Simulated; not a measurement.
# PrS6SbBa2, LDA +U: a self-consistent calculation at fixed positions

Program: an electronic-structure code (development build), plane waves with its own PAW datasets. The cell is a known structure type with other elements put in, at an estimated volume. It was generated, and needn't be a real material.

## Input

Lengths are in Å, energies in eV and positions fractional. Keys for the starting density, mixing and convergence are left out.

```yaml
crystal:
  lattice:
    - [0.0, 4.794076, 4.794076]
    - [4.794076, 0.0, 4.794076]
    - [4.794076, 4.794076, 0.0]
  atoms:
    - { symbol: Pr, position: [0.5, 0.5, 0.5], spin: 2.0 }
    - { symbol: S, position: [0.765, 0.235, 0.235] }
    - { symbol: S, position: [0.235, 0.765, 0.235] }
    - { symbol: S, position: [0.235, 0.765, 0.765] }
    - { symbol: S, position: [0.765, 0.235, 0.765] }
    - { symbol: S, position: [0.235, 0.235, 0.765] }
    - { symbol: S, position: [0.765, 0.765, 0.235] }
    - { symbol: Sb, position: [0.0, 0.0, 0.0] }
    - { symbol: Ba, position: [0.25, 0.25, 0.25] }
    - { symbol: Ba, position: [0.75, 0.75, 0.75] }
kpoints:
  mp_grid: { grid: [3, 3, 3], shift: [0.0, 0.0, 0.0] }
magnetization:
  spin_polarized: true
scf:
  occupations: { method: fermi_dirac }
hamiltonian:
  pseudopotentials: { kind: paw }
  xc: lda
  hubbard:
    projectors: all-electron-ortho-atomic
    sites: [{ species: Pr, l: f, u_eff: 3.31 }]
    double_counting: amf
basis:
  ecutwfc: 420
```

## Result

- Free energy: -29877.4227 eV per cell, -2987.7423 eV per atom (its zero depends on the PAW datasets)
- Energy extrapolated to zero smearing: -29877.4223 eV per cell
- Valence electrons: 84
- k-points at the start of the run: 14 (the crystal's symmetry wasn't imposed)
- Spin: collinear, with every site's spin moment under 0.01 μB

Electrons near each atom are the smooth valence density's integral over a sphere (radii in Å: Pr 1.40, S 1.32, Sb 1.40, Ba 1.40). The spheres may overlap, only waves up to 11 Å⁻¹ are summed, and the values aren't ionic charges.

| Atom | Electrons |
|---|---|
| Pr 1 | 10.86 |
| S 2 | 5.60 |
| S 3 | 5.60 |
| S 4 | 5.60 |
| S 5 | 5.60 |
| S 6 | 5.60 |
| S 7 | 5.60 |
| Sb 8 | 14.12 |
| Ba 9 | 7.33 |
| Ba 10 | 7.33 |

Eigenvalues of the Hubbard occupation matrices (spin up; spin down):

- Pr 1 4f: 0.02 0.02 0.02 0.03 0.06 0.06 0.98; 0.02 0.02 0.03 0.03 0.06 0.06 0.98

Long-wave Fourier components of the smooth valence density, as its integral over the cell times exp(-iG·r), in electrons:

| h k l | d, Å | Re | Im |
|---|---|---|---|
| 0 0 1 | 5.536 | 5.20 | 0.00 |
| 0 1 0 | 5.536 | 5.20 | 0.00 |
| 1 0 0 | 5.536 | 5.20 | 0.00 |
| 1 1 1 | 5.536 | 5.20 | 0.00 |
| 0 1 1 | 4.794 | 17.3 | 0.00 |
| 1 0 1 | 4.794 | 17.3 | 0.00 |
| 1 1 0 | 4.794 | 17.3 | 0.00 |
| 0 1 -1 | 3.390 | 18.3 | 0.00 |
| 1 0 -1 | 3.390 | 18.3 | 0.00 |
| 1 1 2 | 3.390 | 18.3 | 0.00 |
| 1 2 1 | 3.390 | 18.3 | 0.00 |
| 1 -1 0 | 3.390 | 18.3 | 0.00 |
| 2 1 1 | 3.390 | 18.3 | 0.00 |
| 1 2 2 | 2.891 | 2.76 | 0.00 |

This state isn't known to be the ground state. An open f shell has many self-consistent states, and a run often ends in a higher one.
